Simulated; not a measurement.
# Cu2O4Cs2, LDA with spin-orbit coupling: a self-consistent calculation at fixed positions

Program: an electronic-structure code (development build), plane waves with its own PAW datasets. The cell matches entry 1527507 of the Crystallography Open Database, at 1.046 times its volume per atom.

## Input

Lengths are in Å, energies in eV and positions fractional. Keys for the starting density, mixing and convergence are left out.

```yaml
crystal:
  lattice:
    - [2.64896101, 6.18598366, 0.0]
    - [2.64896101, -6.18598366, 0.0]
    - [0.0, 0.0, -5.51105681]
  atoms:
    - { symbol: Cu, position: [0.0, 0.0, 0.75], spin: 1, spin_axis: [0.0, 0.0, -1.0] }
    - { symbol: Cu, position: [0.0, 0.0, 0.25], spin: 1, spin_axis: [0.0, 0.0, -1.0] }
    - { symbol: O, position: [0.103, 0.897, 0.0] }
    - { symbol: O, position: [0.897, 0.103, 0.5] }
    - { symbol: O, position: [0.897, 0.103, 0.0] }
    - { symbol: O, position: [0.103, 0.897, 0.5] }
    - { symbol: Cs, position: [0.319, 0.681, 0.75] }
    - { symbol: Cs, position: [0.681, 0.319, 0.25] }
kpoints:
  mp_grid: { grid: [4, 4, 3], shift: [0.5, 0.5, 0.0] }
magnetization:
  noncollinear: true
  spin_orbit: true
scf:
  occupations: { method: fermi_dirac }
hamiltonian:
  pseudopotentials: { kind: paw_fr }
  xc: lda
basis:
  ecutwfc: 420
```

## Result

- Free energy: -26348.7730 eV per cell, -3293.5966 eV per atom (its zero depends on the PAW datasets)
- Energy extrapolated to zero smearing: -26348.7651 eV per cell
- Valence electrons: 80
- k-points at the start of the run: 12
- Spin: spinor wavefunctions, with every site's spin moment under 0.01 μB

Electrons near each atom are the smooth valence density's integral over a sphere (radii in Å: Cu 1.40, O 0.95, Cs 1.40). The spheres may overlap, only waves up to 11 Å⁻¹ are summed, and the values aren't ionic charges.

| Atom | Electrons |
|---|---|
| Cu 1 | 19.53 |
| Cu 2 | 19.53 |
| O 3 | 5.53 |
| O 4 | 5.53 |
| O 5 | 5.53 |
| O 6 | 5.53 |
| Cs 7 | 6.68 |
| Cs 8 | 6.68 |

Long-wave Fourier components of the smooth valence density, as its integral over the cell times exp(-iG·r), in electrons:

| h k l | d, Å | Re | Im |
|---|---|---|---|
| 1 -1 0 | 6.186 | 32.6 | 0.00 |
| 0 1 0 | 4.870 | 46.3 | 0.00 |
| 1 0 0 | 4.870 | 46.3 | 0.00 |
| 1 -1 1 | 4.115 | -7.45 | 0.00 |
| 1 -1 -1 | 4.115 | 7.45 | 0.00 |
| 0 1 1 | 3.649 | -7.63 | 0.00 |
| 0 1 -1 | 3.649 | 7.63 | 0.00 |
| 1 0 1 | 3.649 | 7.63 | 0.00 |
| 1 0 -1 | 3.649 | -7.63 | 0.00 |
| 1 -2 0 | 3.254 | 29.6 | 0.00 |
| 2 -1 0 | 3.254 | 29.6 | 0.00 |
| 2 -2 0 | 3.093 | 12.4 | 0.00 |
| 1 -2 1 | 2.802 | -1.38 | 0.00 |
| 1 -2 -1 | 2.802 | 1.38 | 0.00 |

This state isn't known to be the ground state.
